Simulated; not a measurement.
# Ba2Ti2O6, PBE +U: a self-consistent calculation at fixed positions

Program: an electronic-structure code (development build), plane waves with its own PAW datasets. The cell matches entry 1542140 of the Crystallography Open Database, at 1.025 times its volume per atom.

## Input

Lengths are in Å, energies in eV and positions fractional. Keys for the starting density, mixing and convergence are left out.

```yaml
crystal:
  lattice:
    - [8.05728618, 0.0, 0.0]
    - [0.0, 4.02864309, 0.0]
    - [0.0, 0.0, 4.02864309]
  atoms:
    - { symbol: Ba, position: [0.0, 0.0, 0.0] }
    - { symbol: Ba, position: [0.5, 0.0, 0.0] }
    - { symbol: Ti, position: [0.25, 0.5, 0.5], spin: 1.0 }
    - { symbol: Ti, position: [0.75, 0.5, 0.5], spin: 1.0 }
    - { symbol: O, position: [0.0, 0.5, 0.5] }
    - { symbol: O, position: [0.5, 0.5, 0.5] }
    - { symbol: O, position: [0.25, 0.0, 0.5] }
    - { symbol: O, position: [0.75, 0.0, 0.5] }
    - { symbol: O, position: [0.25, 0.5, 0.0] }
    - { symbol: O, position: [0.75, 0.5, 0.0] }
kpoints:
  mp_grid: { grid: [3, 5, 5], shift: [0.0, 0.5, 0.5] }
magnetization:
  spin_polarized: true
scf:
  occupations: { method: fermi_dirac, width: 0.0117 }
  lower_state_search: "off"
hamiltonian:
  pseudopotentials: { kind: paw }
  xc: pbe
  hubbard:
    projectors: all-electron-ortho-atomic
    sites: [{ species: Ti, l: d, u_eff: 4.67 }]
basis:
  ecutwfc: 420
```

## Result

- Free energy: -20311.1195 eV per cell, -2031.1119 eV per atom (its zero depends on the PAW datasets)
- Energy extrapolated to zero smearing: -20311.1195 eV per cell
- Valence electrons: 80
- k-points at the start of the run: 12
- Spin: collinear, with every site's spin moment under 0.01 μB

Electrons near each atom are the smooth valence density's integral over a sphere (radii in Å: Ba 1.40, Ti 1.40, O 0.95). The spheres may overlap, only waves up to 11 Å⁻¹ are summed, and the values aren't ionic charges.

| Atom | Electrons |
|---|---|
| Ba 1 | 7.45 |
| Ba 2 | 7.45 |
| Ti 3 | 11.46 |
| Ti 4 | 11.46 |
| O 5 | 5.72 |
| O 6 | 5.72 |
| O 7 | 5.72 |
| O 8 | 5.72 |
| O 9 | 5.72 |
| O 10 | 5.72 |

Long-wave Fourier components of the smooth valence density, as its integral over the cell times exp(-iG·r), in electrons:

| h k l | d, Å | Re | Im |
|---|---|---|---|
| 0 0 1 | 4.029 | -16.9 | 0.00 |
| 0 1 0 | 4.029 | -16.9 | 0.00 |
| 2 0 0 | 4.029 | -16.9 | 0.00 |
| 0 1 1 | 2.849 | 11.0 | 0.00 |
| 0 1 -1 | 2.849 | 11.0 | 0.00 |
| 2 0 1 | 2.849 | 11.0 | 0.00 |
| 2 0 -1 | 2.849 | 11.0 | 0.00 |
| 2 1 0 | 2.849 | 11.0 | 0.00 |
| 2 -1 0 | 2.849 | 11.0 | 0.00 |
| 2 1 1 | 2.326 | 14.4 | 0.00 |
| 2 1 -1 | 2.326 | 14.4 | 0.00 |
| 2 -1 1 | 2.326 | 14.4 | 0.00 |
| 2 -1 -1 | 2.326 | 14.4 | 0.00 |
| 0 0 2 | 2.014 | 30.0 | 0.00 |

This state isn't known to be the ground state.
